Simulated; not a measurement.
# Cu4MgDy, PBE: a self-consistent calculation at fixed positions

Program: an electronic-structure code (development build), plane waves with its own PAW datasets. The cell is a known structure type with other elements put in, then strained and with its atoms displaced. It was generated, and needn't be a real material.

## Input

Lengths are in Å, energies in eV and positions fractional. Keys for the starting density, mixing and convergence are left out.

```yaml
crystal:
  lattice:
    - [-0.035497, 3.466511, 3.42491]
    - [3.442939, -0.025308, 3.414721]
    - [3.423685, 3.437069, -0.006054]
  atoms:
    - { symbol: Cu, position: [0.409487, 0.378559, 0.365251] }
    - { symbol: Cu, position: [0.867484, 0.397174, 0.3435] }
    - { symbol: Cu, position: [0.391672, 0.409031, 0.842309] }
    - { symbol: Cu, position: [0.385408, 0.892118, 0.383441] }
    - { symbol: Mg, position: [0.981283, 0.972152, 0.052801] }
    - { symbol: Dy, position: [0.801672, 0.761213, 0.688759] }
kpoints:
  mp_grid: { grid: [5, 5, 5], shift: [0.0, 0.5, 0.0] }
magnetization:
  spin_polarized: false
scf:
  occupations: { method: fermi_dirac }
  lower_state_search: "off"
hamiltonian:
  pseudopotentials: { kind: paw }
  xc: pbe
basis:
  ecutwfc: 420
```

## Result

- Free energy: -39025.8970 eV per cell, -6504.3162 eV per atom (its zero depends on the PAW datasets)
- Energy extrapolated to zero smearing: -39025.5055 eV per cell
- Valence electrons: 106
- k-points at the start of the run: 63
- Spin: not polarised

Electrons near each atom are the smooth valence density's integral over a sphere (radii in Å: Cu 1.40, Mg 1.40, Dy 1.40). The spheres may overlap, only waves up to 11 Å⁻¹ are summed, and the values aren't ionic charges.

| Atom | Electrons |
|---|---|
| Cu 1 | 19.08 |
| Cu 2 | 19.07 |
| Cu 3 | 18.99 |
| Cu 4 | 19.05 |
| Mg 5 | 9.31 |
| Dy 6 | 18.22 |

Long-wave Fourier components of the smooth valence density, as its integral over the cell times exp(-iG·r), in electrons:

| h k l | d, Å | Re | Im |
|---|---|---|---|
| 1 0 0 | 4.008 | -14.8 | -2.39 |
| 0 1 0 | 3.992 | -16.7 | -3.13 |
| 0 0 1 | 3.963 | -21.0 | -11.6 |
| 1 1 1 | 3.953 | -14.2 | 7.92 |
| 1 0 1 | 3.464 | 3.07 | -2.23 |
| 0 1 1 | 3.451 | -9.88 | -5.35 |
| 1 1 0 | 3.423 | -1.13 | 6.61 |
| 1 -1 0 | 2.464 | 16.8 | -7.17 |
| 2 1 1 | 2.436 | 16.8 | -6.54 |
| 1 0 -1 | 2.436 | 14.1 | -1.98 |
| 0 1 -1 | 2.433 | 15.5 | -0.96 |
| 1 1 2 | 2.426 | 14.9 | 2.19 |
| 1 2 1 | 2.424 | 17.2 | 2.23 |
| 2 0 1 | 2.097 | 16.9 | -27.0 |

This state isn't known to be the ground state.
